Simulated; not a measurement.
# In2Er2, PBE: a self-consistent calculation at fixed positions

Program: an electronic-structure code (development build), plane waves with its own PAW datasets. The cell matches entry 2310306 of the Crystallography Open Database, at 1.000 times its volume per atom.

## Input

Lengths are in Å, energies in eV and positions fractional. Keys for the starting density, mixing and convergence are left out.

```yaml
crystal:
  lattice:
    - [3.7445735, 0.0, 3.7445735]
    - [0.0, 3.7445735, 0.0]
    - [3.7445735, 0.0, -3.7445735]
  atoms:
    - { symbol: In, position: [0.0, 0.5, 0.5] }
    - { symbol: In, position: [0.5, 0.5, 0.0] }
    - { symbol: Er, position: [0.0, 0.0, 0.0] }
    - { symbol: Er, position: [0.5, 0.0, 0.5] }
kpoints:
  mp_grid: { grid: [4, 5, 4], shift: [0.0, 0.0, 0.0] }
magnetization:
  spin_polarized: true
scf:
  occupations: { method: fermi_dirac }
hamiltonian:
  pseudopotentials: { kind: paw }
  xc: pbe
basis:
  ecutwfc: 420
```

## Result

- Free energy: -35372.2418 eV per cell, -8843.0605 eV per atom (its zero depends on the PAW datasets)
- Energy extrapolated to zero smearing: -35372.0794 eV per cell
- Valence electrons: 70
- k-points at the start of the run: 42 (the crystal's symmetry wasn't imposed)
- Spin: collinear
- Total spin moment of the cell: about 5.0 μB

Electrons near each atom are the smooth valence density's integral over a sphere (radii in Å: In 1.40, Er 1.40). The spheres may overlap, only waves up to 11 Å⁻¹ are summed, and the values aren't ionic charges. The spin moments are the program's own, from other spheres that don't overlap.

| Atom | Electrons | Spin moment, μB |
|---|---|---|
| In 1 | 11.55 | 0.00 |
| In 2 | 11.55 | 0.00 |
| Er 3 | 19.93 | 2.48 |
| Er 4 | 19.93 | 2.48 |

Long-wave Fourier components of the smooth valence density, as its integral over the cell times exp(-iG·r), in electrons:

| h k l | d, Å | Re | Im |
|---|---|---|---|
| 0 1 0 | 3.745 | 14.8 | 0.00 |
| 1 0 1 | 3.745 | 14.8 | 0.00 |
| 1 0 -1 | 3.745 | 14.8 | 0.00 |
| 0 0 2 | 2.648 | 39.9 | 0.00 |
| 1 1 1 | 2.648 | 39.9 | 0.00 |
| 1 1 -1 | 2.648 | 39.9 | 0.00 |
| 1 -1 1 | 2.648 | 39.9 | 0.00 |
| 1 -1 -1 | 2.648 | 39.9 | 0.00 |
| 2 0 0 | 2.648 | 39.9 | 0.00 |
| 0 1 2 | 2.162 | 12.0 | 0.00 |
| 0 1 -2 | 2.162 | 12.0 | 0.00 |
| 2 1 0 | 2.162 | 12.0 | 0.00 |
| 2 -1 0 | 2.162 | 12.0 | 0.00 |
| 0 2 0 | 1.872 | 27.5 | 0.00 |

This state isn't known to be the ground state. An open f shell has many self-consistent states, and a run often ends in a higher one.
